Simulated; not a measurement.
# Cl4Be2, PBE: a self-consistent calculation at fixed positions

Program: an electronic-structure code (development build), plane waves with its own PAW datasets. The cell is disordered. It was generated, and needn't be a real material.

## Input

Lengths are in Å, energies in eV and positions fractional. Keys for the starting density, mixing and convergence are left out.

```yaml
crystal:
  lattice:
    - [6.076166, -0.91203, -0.056295]
    - [0.158618, 5.089388, 1.559208]
    - [0.224367, 0.363296, 4.812969]
  atoms:
    - { symbol: Cl, position: [0.244971, 0.040074, 0.197578] }
    - { symbol: Cl, position: [0.488774, 0.239195, 0.605832] }
    - { symbol: Cl, position: [0.20295, 0.640026, 0.899047] }
    - { symbol: Cl, position: [0.674705, 0.820441, 0.399392] }
    - { symbol: Be, position: [0.72533, 0.442273, 0.014312] }
    - { symbol: Be, position: [0.901006, 0.045122, 0.798908] }
kpoints:
  mp_grid: { grid: [3, 4, 4], shift: [0.0, 0.5, 0.5] }
magnetization:
  spin_polarized: false
scf:
  occupations: { method: fermi_dirac }
  lower_state_search: "off"
hamiltonian:
  pseudopotentials: { kind: paw }
  xc: pbe
basis:
  ecutwfc: 420
```

## Result

- Free energy: -4499.6708 eV per cell, -749.9451 eV per atom (its zero depends on the PAW datasets)
- Energy extrapolated to zero smearing: -4499.6086 eV per cell
- Valence electrons: 32
- k-points at the start of the run: 24
- Spin: not polarised

Electrons near each atom are the smooth valence density's integral over a sphere (radii in Å: Cl 1.28, Be 1.31). The spheres may overlap, only waves up to 11 Å⁻¹ are summed, and the values aren't ionic charges.

| Atom | Electrons |
|---|---|
| Cl 1 | 6.02 |
| Cl 2 | 6.01 |
| Cl 3 | 6.00 |
| Cl 4 | 6.04 |
| Be 5 | 0.81 |
| Be 6 | 0.81 |

Long-wave Fourier components of the smooth valence density, as its integral over the cell times exp(-iG·r), in electrons:

| h k l | d, Å | Re | Im |
|---|---|---|---|
| 1 0 0 | 6.087 | -5.88 | -4.98 |
| 0 1 0 | 4.914 | 4.53 | 1.81 |
| 0 0 1 | 4.487 | -1.34 | -1.07 |
| 0 1 1 | 4.171 | -0.92 | -4.24 |
| 1 -1 0 | 4.101 | 0.05 | -3.98 |
| 1 0 1 | 3.745 | 6.95 | -7.82 |
| 1 1 0 | 3.596 | -2.73 | 3.45 |
| 1 -1 -1 | 3.516 | -4.32 | 5.07 |
| 1 0 -1 | 3.492 | 5.46 | -6.31 |
| 1 1 1 | 3.370 | -2.98 | 2.53 |
| 2 0 0 | 3.044 | -5.29 | -4.50 |
| 0 1 -1 | 2.832 | -3.44 | 6.25 |
| 2 -1 0 | 2.758 | -5.48 | 5.73 |
| 1 -1 1 | 2.698 | -3.56 | -3.08 |

This state isn't known to be the ground state.
